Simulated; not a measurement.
# Ir, revPBE0: a self-consistent calculation at fixed positions

Program: an electronic-structure code (development build), plane waves with its own PAW datasets. The system is an isolated atom, molecule or cluster in a periodic box.

## Input

Lengths are in Å, energies in eV and positions fractional. Keys for the starting density, mixing and convergence are left out.

```yaml
crystal:
  lattice:
    - [7.858112, 0.0, 0.0]
    - [0.0, 7.925333, 0.0]
    - [0.0, 0.0, 8.316851]
  atoms:
    - { symbol: Ir, position: [0.5, 0.5, 0.5], spin: 3.0 }
kpoints:
  mp_grid: { grid: [1, 1, 1], shift: [0, 0, 0] }
magnetization:
  spin_polarized: true
scf:
  occupations: { method: fermi_dirac }
hamiltonian:
  pseudopotentials: { kind: paw }
  xc: revpbe0
basis:
  ecutwfc: 420
```

## Result

- Free energy: -11935.4683 eV per cell, -11935.4683 eV per atom (its zero depends on the PAW datasets)
- Energy extrapolated to zero smearing: -11935.4683 eV per cell
- Valence electrons: 17
- k-points at the start of the run: 1
- Spin: collinear
- Total spin moment of the cell: about 3.0 μB

Electrons near each atom are the smooth valence density's integral over a sphere (radii in Å: Ir 1.40). The spheres may overlap, only waves up to 11 Å⁻¹ are summed, and the values aren't ionic charges. The spin moments are the program's own, from other spheres that don't overlap.

| Atom | Electrons | Spin moment, μB |
|---|---|---|
| Ir 1 | 15.37 | 2.99 |

Long-wave Fourier components of the smooth valence density, as its integral over the cell times exp(-iG·r), in electrons:

| h k l | d, Å | Re | Im |
|---|---|---|---|
| 0 0 1 | 8.317 | -15.7 | 0.00 |
| 0 1 0 | 7.925 | -15.6 | 0.00 |
| 1 0 0 | 7.858 | -15.6 | 0.00 |
| 0 1 1 | 5.737 | 14.5 | 0.00 |
| 0 1 -1 | 5.737 | 14.5 | 0.00 |
| 1 0 1 | 5.712 | 14.5 | 0.00 |
| 1 0 -1 | 5.712 | 14.4 | 0.00 |
| 1 1 0 | 5.580 | 14.3 | 0.00 |
| 1 -1 0 | 5.580 | 14.3 | 0.00 |
| 1 1 1 | 4.634 | -13.3 | 0.00 |
| 1 1 -1 | 4.634 | -13.3 | 0.00 |
| 1 -1 1 | 4.634 | -13.3 | 0.00 |
| 1 -1 -1 | 4.634 | -13.4 | 0.00 |
| 0 0 2 | 4.158 | 12.7 | 0.00 |

This state isn't known to be the ground state.
